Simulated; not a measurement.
# AmSb, PBE +U: a self-consistent calculation at fixed positions

Program: an electronic-structure code (development build), plane waves with its own PAW datasets. The cell matches entry 1008975 of the Crystallography Open Database, at 1.021 times its volume per atom.

## Input

Lengths are in Å, energies in eV and positions fractional. Keys for the starting density, mixing and convergence are left out.

```yaml
crystal:
  lattice:
    - [0.0, 3.141654, 3.141654]
    - [3.141654, 0.0, 3.141654]
    - [3.141654, 3.141654, 0.0]
  atoms:
    - { symbol: Am, position: [0.0, 0.0, 0.0] }
    - { symbol: Sb, position: [0.5, 0.5, 0.5] }
kpoints:
  mp_grid: { grid: [5, 5, 5], shift: [0.0, 0.0, 0.0] }
magnetization:
  spin_polarized: false
scf:
  occupations: { method: fermi_dirac }
hamiltonian:
  pseudopotentials: { kind: paw }
  xc: pbe
  hubbard:
    projectors: all-electron-ortho-atomic
    sites: [{ species: Am, l: f, u_eff: 2.35 }]
basis:
  ecutwfc: 420
```

## Result

- Free energy: -22095.6768 eV per cell, -11047.8384 eV per atom (its zero depends on the PAW datasets)
- Energy extrapolated to zero smearing: -22095.6643 eV per cell
- Valence electrons: 32
- k-points at the start of the run: 63 (the crystal's symmetry wasn't imposed)
- Spin: not polarised

Electrons near each atom are the smooth valence density's integral over a sphere (radii in Å: Am 1.40, Sb 1.40). The spheres may overlap, only waves up to 11 Å⁻¹ are summed, and the values aren't ionic charges.

| Atom | Electrons |
|---|---|
| Am 1 | 14.26 |
| Sb 2 | 13.31 |

Eigenvalues of the Hubbard occupation matrices (for one spin):

- Am 1 5f: 0.01 0.06 0.06 0.06 0.99 0.99 0.99

Long-wave Fourier components of the smooth valence density, as the integral over the cell of the density times exp(-iG·r), in electrons:

| h k l | d, Å | Re | Im |
|---|---|---|---|
| 0 0 1 | 3.628 | -0.03 | 0.00 |
| 0 1 0 | 3.628 | -0.03 | 0.00 |
| 1 0 0 | 3.628 | -0.03 | 0.00 |
| 1 1 1 | 3.628 | -0.03 | 0.00 |
| 0 1 1 | 3.142 | 18.2 | 0.00 |
| 1 0 1 | 3.142 | 18.2 | 0.00 |
| 1 1 0 | 3.142 | 18.2 | 0.00 |
| 1 2 1 | 2.221 | 12.2 | 0.00 |
| 2 1 1 | 2.221 | 12.2 | 0.00 |
| 0 1 -1 | 2.221 | 12.2 | 0.00 |
| 1 0 -1 | 2.221 | 12.2 | 0.00 |
| 1 1 2 | 2.221 | 12.2 | 0.00 |
| 1 -1 0 | 2.221 | 12.2 | 0.00 |
| 0 1 2 | 1.895 | -1.26 | 0.00 |

This state isn't known to be the ground state.
